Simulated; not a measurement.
# CsHgCl3, r2SCAN: a self-consistent calculation at fixed positions

Program: an electronic-structure code (development build), plane waves with its own PAW datasets. The cell is a known structure type with other elements put in, at an estimated volume, with no exact symmetry. It was generated, and needn't be a real material.

## Input

Lengths are in Å, energies in eV and positions fractional. Keys for the starting density, mixing and convergence are left out.

```yaml
crystal:
  lattice:
    - [5.34459766, 0.06736464, 0.01297224]
    - [0.06736464, 5.3844184, 0.00578178]
    - [0.01297224, 0.00578178, 5.27970071]
  atoms:
    - { symbol: Cs, position: [0.01554, 0.96656, 0.945271] }
    - { symbol: Hg, position: [0.508615, 0.518319, 0.521823] }
    - { symbol: Cl, position: [0.009624, 0.492238, 0.5051] }
    - { symbol: Cl, position: [0.508521, 0.983678, 0.476183] }
    - { symbol: Cl, position: [0.511873, 0.527832, 0.983931] }
kpoints:
  mp_grid: { grid: [4, 4, 4], shift: [0.5, 0.5, 0.0] }
magnetization:
  spin_polarized: false
scf:
  occupations: { method: fermi_dirac }
  lower_state_search: "off"
hamiltonian:
  pseudopotentials: { kind: paw }
  xc: r2scan
basis:
  ecutwfc: 500
```

## Result

- Free energy: -22771.2150 eV per cell, -4554.2430 eV per atom (its zero depends on the PAW datasets)
- Energy extrapolated to zero smearing: -22771.2142 eV per cell
- Valence electrons: 50
- k-points at the start of the run: 32
- Spin: not polarised

Electrons near each atom are the smooth valence density's integral over a sphere (radii in Å: Cs 1.40, Hg 1.40, Cl 1.28). The spheres may overlap, only waves up to 11 Å⁻¹ are summed, and the values aren't ionic charges.

| Atom | Electrons |
|---|---|
| Cs 1 | 6.68 |
| Hg 2 | 18.44 |
| Cl 3 | 6.21 |
| Cl 4 | 6.22 |
| Cl 5 | 6.24 |

Long-wave Fourier components of the smooth valence density, as its integral over the cell times exp(-iG·r), in electrons:

| h k l | d, Å | Re | Im |
|---|---|---|---|
| 0 1 0 | 5.383 | -16.4 | 4.52 |
| 1 0 0 | 5.343 | -16.4 | 0.70 |
| 0 0 1 | 5.280 | -16.6 | 4.24 |
| 1 1 0 | 3.841 | 14.0 | -3.30 |
| 0 1 1 | 3.773 | 13.3 | -2.10 |
| 0 1 -1 | 3.765 | 14.3 | 1.58 |
| 1 0 1 | 3.765 | 13.8 | -0.98 |
| 1 0 -1 | 3.747 | 13.7 | -0.61 |
| 1 -1 0 | 3.746 | 14.0 | 1.26 |
| 1 1 1 | 3.113 | 1.65 | 5.33 |
| 1 1 -1 | 3.099 | 1.11 | -1.88 |
| 1 -1 1 | 3.058 | 1.20 | 1.27 |
| 1 -1 -1 | 3.052 | 0.69 | -5.75 |
| 0 2 0 | 2.692 | 21.7 | -1.76 |

This state isn't known to be the ground state.
